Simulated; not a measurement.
# Tl2Nd2Hf2, PBE0: a self-consistent calculation at fixed positions

Program: an electronic-structure code (development build), plane waves with its own PAW datasets. The cell is a known structure type with other elements put in, at an estimated volume. It was generated, and needn't be a real material.

## Input

Lengths are in Å, energies in eV and positions fractional. Keys for the starting density, mixing and convergence are left out.

```yaml
crystal:
  lattice:
    - [3.894886, 0.0, 0.0]
    - [0.0, 3.894886, 0.0]
    - [0.0, 0.0, 8.852014]
  atoms:
    - { symbol: Tl, position: [0.0, 0.0, 0.0] }
    - { symbol: Tl, position: [0.5, 0.5, 0.0] }
    - { symbol: Nd, position: [0.0, 0.5, 0.615] }
    - { symbol: Nd, position: [0.5, 0.0, 0.385] }
    - { symbol: Hf, position: [0.0, 0.5, 0.269] }
    - { symbol: Hf, position: [0.5, 0.0, 0.731] }
kpoints:
  mp_grid: { grid: [3, 3, 1], shift: [0, 0, 0] }
magnetization:
  spin_polarized: false
scf:
  occupations: { method: methfessel_paxton, width: 0.0602 }
hamiltonian:
  pseudopotentials: { kind: paw }
  xc: pbe0
basis:
  ecutwfc: 420
```

## Result

The hybrid ran on the mesh above. Its free energy and density were then corrected to a 5×5×2 mesh, by adding the change that a PBE run showed between the two meshes.

- Free energy: -68980.2272 eV per cell, -11496.7045 eV per atom (its zero depends on the PAW datasets)
- Valence electrons: 106
- Spin: not polarised

Electrons near each atom are the smooth valence density's integral over a sphere (radii in Å: Tl 1.40, Nd 1.40, Hf 1.40). The spheres may overlap, only waves up to 11 Å⁻¹ are summed, and the values aren't ionic charges.

| Atom | Electrons |
|---|---|
| Tl 1 | 11.64 |
| Tl 2 | 11.64 |
| Nd 3 | 11.85 |
| Nd 4 | 11.84 |
| Hf 5 | 24.11 |
| Hf 6 | 24.12 |

Long-wave Fourier components of the smooth valence density, as its integral over the cell times exp(-iG·r), in electrons:

| h k l | d, Å | Re | Im |
|---|---|---|---|
| 0 0 1 | 8.852 | -1.04 | 0.00 |
| 0 0 2 | 4.426 | -19.6 | 0.00 |
| 0 1 0 | 3.895 | 0.01 | 0.04 |
| 0 1 1 | 3.565 | 0.00 | 27.7 |
| 0 1 -1 | 3.565 | -0.01 | -27.8 |
| 1 0 1 | 3.565 | -0.04 | -27.7 |
| 1 0 -1 | 3.565 | 0.02 | 27.7 |
| 0 0 3 | 2.951 | 32.7 | 0.00 |
| 0 1 2 | 2.924 | -0.04 | 4.28 |
| 0 1 -2 | 2.924 | 0.03 | -4.34 |
| 1 0 2 | 2.924 | 0.02 | -4.30 |
| 1 0 -2 | 2.924 | -0.03 | 4.31 |
| 1 1 0 | 2.754 | -31.5 | -0.03 |
| 1 -1 0 | 2.754 | -31.5 | -0.04 |

This state isn't known to be the ground state.
